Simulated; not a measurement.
# Pt2Mn2O4, r2SCAN +U: a self-consistent calculation at fixed positions

Program: an electronic-structure code (development build), plane waves with its own PAW datasets. The cell is a known structure type with other elements put in, then strained and with its atoms displaced. It was generated, and needn't be a real material.

## Input

Lengths are in Å, energies in eV and positions fractional. Keys for the starting density, mixing and convergence are left out.

```yaml
crystal:
  lattice:
    - [1.52167, 2.656352, -0.011585]
    - [-1.507177, 2.647984, 0.01078]
    - [-0.08526, -0.001773, 11.698767]
  atoms:
    - { symbol: Pt, position: [0.342072, 0.368583, 0.254949] }
    - { symbol: Pt, position: [0.664014, 0.684297, 0.758515] }
    - { symbol: Mn, position: [0.052383, 0.983944, 0.99947] }
    - { symbol: Mn, position: [0.001672, 0.000289, 0.494809] }
    - { symbol: O, position: [0.297441, 0.318948, 0.071094] }
    - { symbol: O, position: [0.64208, 0.709259, 0.582781] }
    - { symbol: O, position: [0.331315, 0.334352, 0.410782] }
    - { symbol: O, position: [0.662835, 0.679787, 0.916728] }
kpoints:
  mp_grid: { grid: [7, 7, 2], shift: [0.0, 0.0, 0.0] }
magnetization:
  spin_polarized: true
scf:
  occupations: { method: fermi_dirac }
hamiltonian:
  pseudopotentials: { kind: paw }
  xc: r2scan
  hubbard:
    projectors: all-electron-ortho-atomic
    sites: [{ species: Mn, l: d, u_eff: 2.25 }]
basis:
  ecutwfc: 500
```

## Result

- Free energy: -35153.1823 eV per cell, -4394.1478 eV per atom (its zero depends on the PAW datasets)
- Energy extrapolated to zero smearing: -35153.1162 eV per cell
- Valence electrons: 90
- k-points at the start of the run: 50
- Spin: collinear
- Total spin moment of the cell: about 7.5 μB

Electrons near each atom are the smooth valence density's integral over a sphere (radii in Å: Pt 1.40, Mn 1.40, O 0.95). The spheres may overlap, only waves up to 11 Å⁻¹ are summed, and the values aren't ionic charges. The spin moments are the program's own, from other spheres that don't overlap.

| Atom | Electrons | Spin moment, μB |
|---|---|---|
| Pt 1 | 17.13 | -0.14 |
| Pt 2 | 17.14 | -0.16 |
| Mn 3 | 15.42 | 3.25 |
| Mn 4 | 14.86 | 3.65 |
| O 5 | 5.84 | -0.01 |
| O 6 | 5.76 | -0.06 |
| O 7 | 5.90 | -0.07 |
| O 8 | 5.89 | -0.08 |

Long-wave Fourier components of the smooth valence density, as its integral over the cell times exp(-iG·r), in electrons:

| h k l | d, Å | Re | Im |
|---|---|---|---|
| 0 0 1 | 11.698 | 0.70 | -0.24 |
| 0 0 2 | 5.849 | 6.96 | 4.20 |
| 0 0 3 | 3.899 | 0.84 | -0.71 |
| 0 0 4 | 2.925 | 33.3 | -3.06 |
| 1 1 0 | 2.652 | 1.15 | -1.24 |
| 1 0 0 | 2.636 | 0.58 | -3.76 |
| 0 1 0 | 2.624 | 2.21 | 3.01 |
| 1 1 -1 | 2.587 | -23.9 | -0.05 |
| 1 1 1 | 2.586 | 21.3 | -6.54 |
| 1 0 -1 | 2.579 | 22.6 | -1.77 |
| 0 1 1 | 2.567 | -22.6 | 3.71 |
| 1 0 1 | 2.565 | -21.7 | -3.21 |
| 0 1 -1 | 2.553 | 21.5 | -1.66 |
| 1 1 -2 | 2.416 | 20.3 | -4.18 |

This state isn't known to be the ground state.
